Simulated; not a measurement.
# SrPt2, PBEsol: a self-consistent calculation at fixed positions

Program: an electronic-structure code (development build), plane waves with its own PAW datasets. The cell is a known structure type with other elements put in, at an estimated volume. It was generated, and needn't be a real material.

## Input

Lengths are in Å, energies in eV and positions fractional. Keys for the starting density, mixing and convergence are left out.

```yaml
crystal:
  lattice:
    - [0.0, 2.979123, 2.979123]
    - [2.979123, 0.0, 2.979123]
    - [2.979123, 2.979123, 0.0]
  atoms:
    - { symbol: Sr, position: [0.0, 0.0, 0.0] }
    - { symbol: Pt, position: [0.25, 0.25, 0.25] }
    - { symbol: Pt, position: [0.75, 0.75, 0.75] }
kpoints:
  mp_grid: { grid: [5, 5, 5], shift: [0.0, 0.0, 0.0] }
magnetization:
  spin_polarized: false
scf:
  occupations: { method: cold, width: 0.1589 }
  lower_state_search: "off"
hamiltonian:
  pseudopotentials: { kind: paw }
  xc: pbesol
basis:
  ecutwfc: 420
```

## Result

- Free energy: -28256.8988 eV per cell, -9418.9663 eV per atom (its zero depends on the PAW datasets)
- Energy extrapolated to zero smearing: -28256.8964 eV per cell
- Valence electrons: 46
- k-points at the start of the run: 10
- Spin: not polarised

Electrons near each atom are the smooth valence density's integral over a sphere (radii in Å: Sr 1.40, Pt 1.40). The spheres may overlap, only waves up to 11 Å⁻¹ are summed, and the values aren't ionic charges.

| Atom | Electrons |
|---|---|
| Sr 1 | 9.06 |
| Pt 2 | 17.18 |
| Pt 3 | 17.18 |

Long-wave Fourier components of the smooth valence density, as its integral over the cell times exp(-iG·r), in electrons:

| h k l | d, Å | Re | Im |
|---|---|---|---|
| 0 0 1 | 3.440 | 5.43 | 0.00 |
| 0 1 0 | 3.440 | 5.43 | 0.00 |
| 1 0 0 | 3.440 | 5.43 | 0.00 |
| 1 1 1 | 3.440 | 5.43 | 0.00 |
| 0 1 1 | 2.979 | -17.0 | 0.00 |
| 1 0 1 | 2.979 | -17.0 | 0.00 |
| 1 1 0 | 2.979 | -17.0 | 0.00 |
| 0 1 -1 | 2.107 | 16.6 | 0.00 |
| 1 0 -1 | 2.107 | 16.6 | 0.00 |
| 1 1 2 | 2.107 | 16.6 | 0.00 |
| 1 2 1 | 2.107 | 16.6 | 0.00 |
| 1 -1 0 | 2.107 | 16.6 | 0.00 |
| 2 1 1 | 2.107 | 16.6 | 0.00 |
| 0 1 2 | 1.796 | 1.62 | 0.00 |

This state isn't known to be the ground state.
